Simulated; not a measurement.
# In2La4, HSE06: a self-consistent calculation at fixed positions

Program: an electronic-structure code (development build), plane waves with its own PAW datasets. The cell is a known structure type with other elements put in, at an estimated volume. It was generated, and needn't be a real material.

## Input

Lengths are in Å, energies in eV and positions fractional. Keys for the starting density, mixing and convergence are left out.

```yaml
crystal:
  lattice:
    - [5.61327, 0.0, 0.0]
    - [-2.806635, 4.861237, 0.0]
    - [0.0, 0.0, 7.046921]
  atoms:
    - { symbol: In, position: [0.3333, 0.6667, 0.25] }
    - { symbol: In, position: [0.6666, 0.3333, 0.75] }
    - { symbol: La, position: [0.3333, 0.6667, 0.75] }
    - { symbol: La, position: [0.6666, 0.3333, 0.25] }
    - { symbol: La, position: [0.0, 0.0, 0.0] }
    - { symbol: La, position: [0.0, 0.0, 0.5] }
kpoints:
  mp_grid: { grid: [2, 2, 2], shift: [0, 0, 0] }
magnetization:
  spin_polarized: false
scf:
  occupations: { method: cold, width: 0.1569 }
hamiltonian:
  pseudopotentials: { kind: paw }
  xc: hse06
basis:
  ecutwfc: 420
```

## Result

The hybrid ran on the mesh above. Its free energy and density were then corrected to a 4×4×3 mesh, by adding the change that a PBE run showed between the two meshes.

- Free energy: -36224.2323 eV per cell, -6037.3720 eV per atom (its zero depends on the PAW datasets)
- Valence electrons: 70
- k-points at the start of the run: 6
- Spin: not polarised

Electrons near each atom are the smooth valence density's integral over a sphere (radii in Å: In 1.40, La 1.40). The spheres may overlap, only waves up to 11 Å⁻¹ are summed, and the values aren't ionic charges.

| Atom | Electrons |
|---|---|
| In 1 | 11.55 |
| In 2 | 11.55 |
| La 3 | 8.20 |
| La 4 | 8.20 |
| La 5 | 8.18 |
| La 6 | 8.18 |

Long-wave Fourier components of the smooth valence density, as its integral over the cell times exp(-iG·r), in electrons:

| h k l | d, Å | Re | Im |
|---|---|---|---|
| 0 1 0 | 4.861 | -3.34 | 0.00 |
| 1 0 0 | 4.861 | -3.35 | -0.01 |
| 1 -1 0 | 4.861 | -3.35 | -0.01 |
| 0 1 1 | 4.002 | 6.17 | 0.00 |
| 0 1 -1 | 4.002 | -6.17 | 0.00 |
| 1 0 1 | 4.002 | -6.16 | 0.00 |
| 1 0 -1 | 4.002 | 6.16 | 0.00 |
| 1 -1 1 | 4.002 | 6.16 | 0.00 |
| 1 -1 -1 | 4.002 | -6.16 | 0.00 |
| 0 0 2 | 3.523 | -17.4 | 0.00 |
| 0 1 2 | 2.853 | 17.8 | 0.00 |
| 0 1 -2 | 2.853 | 17.8 | 0.00 |
| 1 0 2 | 2.853 | 17.8 | 0.00 |
| 1 0 -2 | 2.853 | 17.8 | 0.00 |

This state isn't known to be the ground state.
